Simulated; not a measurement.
# Zr8O15, PBE: a self-consistent calculation at fixed positions

Program: an electronic-structure code (development build), plane waves with its own PAW datasets. The cell is a crystal's, with a point defect. It was generated, and needn't be a real material.

## Input

Lengths are in Å, energies in eV and positions fractional. Keys for the starting density, mixing and convergence are left out.

```yaml
crystal:
  lattice:
    - [0.0, 5.08942837, 5.08942837]
    - [5.08942837, 0.0, 5.08942837]
    - [5.08942837, 5.08942837, 0.0]
  atoms:
    - { symbol: Zr, position: [0.0, 0.0, 0.0], spin: 0.25 }
    - { symbol: Zr, position: [0.0, 0.0, 0.5], spin: 0.25 }
    - { symbol: Zr, position: [0.0, 0.5, 0.0], spin: 0.25 }
    - { symbol: Zr, position: [0.0, 0.5, 0.5] }
    - { symbol: Zr, position: [0.5, 0.0, 0.0], spin: 0.25 }
    - { symbol: Zr, position: [0.5, 0.0, 0.5] }
    - { symbol: Zr, position: [0.5, 0.5, 0.0] }
    - { symbol: Zr, position: [0.5, 0.5, 0.5] }
    - { symbol: O, position: [0.125, 0.125, 0.125] }
    - { symbol: O, position: [0.125, 0.125, 0.625] }
    - { symbol: O, position: [0.125, 0.625, 0.125] }
    - { symbol: O, position: [0.125, 0.625, 0.625] }
    - { symbol: O, position: [0.625, 0.125, 0.125] }
    - { symbol: O, position: [0.625, 0.125, 0.625] }
    - { symbol: O, position: [0.625, 0.625, 0.125] }
    - { symbol: O, position: [0.625, 0.625, 0.625] }
    - { symbol: O, position: [0.375, 0.375, 0.375] }
    - { symbol: O, position: [0.375, 0.375, 0.875] }
    - { symbol: O, position: [0.375, 0.875, 0.375] }
    - { symbol: O, position: [0.375, 0.875, 0.875] }
    - { symbol: O, position: [0.875, 0.375, 0.375] }
    - { symbol: O, position: [0.875, 0.375, 0.875] }
    - { symbol: O, position: [0.875, 0.875, 0.375] }
kpoints:
  mp_grid: { grid: [3, 3, 3], shift: [0.0, 0.0, 0.0] }
magnetization:
  spin_polarized: true
scf:
  occupations: { method: gaussian, width: 0.0302 }
hamiltonian:
  pseudopotentials: { kind: paw }
  xc: pbe
basis:
  ecutwfc: 420
total_charge: 1
```

## Result

- Free energy: -42033.9380 eV per cell, -1827.5625 eV per atom (its zero depends on the PAW datasets)
- Energy extrapolated to zero smearing: -42033.9380 eV per cell
- Valence electrons: 185
- k-points at the start of the run: 4
- Spin: collinear
- Total spin moment of the cell: about 1.0 μB

Electrons near each atom are the smooth valence density's integral over a sphere (radii in Å: Zr 1.40, O 0.95). The spheres may overlap, only waves up to 11 Å⁻¹ are summed, and the values aren't ionic charges. The spin moments are the program's own, from other spheres that don't overlap.

| Atom | Electrons | Spin moment, μB |
|---|---|---|
| Zr 1 | 10.08 | 0.04 |
| Zr 2 | 10.08 | 0.04 |
| Zr 3 | 10.08 | 0.04 |
| Zr 4 | 10.14 | 0.00 |
| Zr 5 | 10.08 | 0.04 |
| Zr 6 | 10.14 | 0.00 |
| Zr 7 | 10.14 | 0.00 |
| Zr 8 | 10.14 | 0.00 |
| O 9 | 5.76 | 0.06 |
| O 10 | 5.78 | 0.02 |
| O 11 | 5.78 | 0.02 |
| O 12 | 5.78 | 0.02 |
| O 13 | 5.78 | 0.02 |
| O 14 | 5.78 | 0.02 |
| O 15 | 5.78 | 0.02 |
| O 16 | 5.79 | 0.00 |
| O 17 | 5.79 | 0.01 |
| O 18 | 5.79 | 0.00 |
| O 19 | 5.79 | 0.00 |
| O 20 | 5.79 | 0.00 |
| O 21 | 5.79 | 0.00 |
| O 22 | 5.79 | 0.00 |
| O 23 | 5.79 | 0.00 |

Long-wave Fourier components of the smooth valence density, as its integral over the cell times exp(-iG·r), in electrons:

| h k l | d, Å | Re | Im |
|---|---|---|---|
| 0 0 1 | 5.877 | -4.02 | -3.98 |
| 0 1 0 | 5.877 | -4.02 | -3.98 |
| 1 0 0 | 5.877 | -4.02 | -3.98 |
| 1 1 1 | 5.877 | 4.02 | -3.98 |
| 0 1 1 | 5.089 | 0.00 | -5.56 |
| 1 0 1 | 5.089 | 0.00 | -5.56 |
| 1 1 0 | 5.089 | 0.00 | -5.56 |
| 0 1 -1 | 3.599 | -4.99 | 0.00 |
| 1 0 -1 | 3.599 | -4.99 | 0.00 |
| 1 1 2 | 3.599 | 4.99 | 0.00 |
| 1 -1 0 | 3.599 | -4.99 | 0.00 |
| 1 2 1 | 3.599 | 4.99 | 0.00 |
| 2 1 1 | 3.599 | 4.99 | 0.00 |
| 0 1 2 | 3.069 | 3.27 | -3.23 |

This state isn't known to be the ground state.
